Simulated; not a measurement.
# ReSbDy, PBE: a self-consistent calculation at fixed positions

Program: an electronic-structure code (development build), plane waves with its own PAW datasets. The cell is a known structure type with other elements put in, then strained and with its atoms displaced. It was generated, and needn't be a real material.

## Input

Lengths are in Å, energies in eV and positions fractional. Keys for the starting density, mixing and convergence are left out.

```yaml
crystal:
  lattice:
    - [0.027388, 3.276873, 3.244296]
    - [3.257376, 0.005415, 3.266268]
    - [3.244198, 3.285668, 0.018593]
  atoms:
    - { symbol: Re, position: [0.254032, 0.22589, 0.249958] }
    - { symbol: Sb, position: [0.010425, 0.000202, 0.999879] }
    - { symbol: Dy, position: [0.491055, 0.487461, 0.527628] }
kpoints:
  mp_grid: { grid: [5, 5, 5], shift: [0.5, 0.5, 0.5] }
magnetization:
  spin_polarized: false
scf:
  occupations: { method: fermi_dirac }
  lower_state_search: "off"
hamiltonian:
  pseudopotentials: { kind: paw }
  xc: pbe
basis:
  ecutwfc: 420
```

## Result

- Free energy: -27953.7800 eV per cell, -9317.9267 eV per atom (its zero depends on the PAW datasets)
- Energy extrapolated to zero smearing: -27953.4345 eV per cell
- Valence electrons: 50
- k-points at the start of the run: 63
- Spin: not polarised

Electrons near each atom are the smooth valence density's integral over a sphere (radii in Å: Re 1.40, Sb 1.40, Dy 1.40). The spheres may overlap, only waves up to 11 Å⁻¹ are summed, and the values aren't ionic charges.

| Atom | Electrons |
|---|---|
| Re 1 | 13.78 |
| Sb 2 | 13.25 |
| Dy 3 | 18.15 |

Long-wave Fourier components of the smooth valence density, as its integral over the cell times exp(-iG·r), in electrons:

| h k l | d, Å | Re | Im |
|---|---|---|---|
| 1 1 1 | 3.777 | -5.46 | 9.98 |
| 0 1 0 | 3.769 | -2.54 | -11.2 |
| 0 0 1 | 3.748 | -3.90 | -7.61 |
| 1 0 0 | 3.735 | -4.39 | -11.6 |
| 1 0 1 | 3.279 | 13.8 | -1.97 |
| 1 1 0 | 3.246 | 13.7 | 0.04 |
| 0 1 1 | 3.237 | 13.9 | -2.63 |
| 1 1 2 | 2.308 | 22.5 | -1.84 |
| 0 1 -1 | 2.308 | 22.4 | 3.39 |
| 1 2 1 | 2.306 | 22.6 | 1.55 |
| 2 1 1 | 2.305 | 22.7 | -0.13 |
| 1 -1 0 | 2.298 | 22.6 | -1.69 |
| 1 0 -1 | 2.278 | 22.2 | 1.68 |
| 2 1 2 | 1.977 | -2.27 | -3.78 |

This state isn't known to be the ground state.
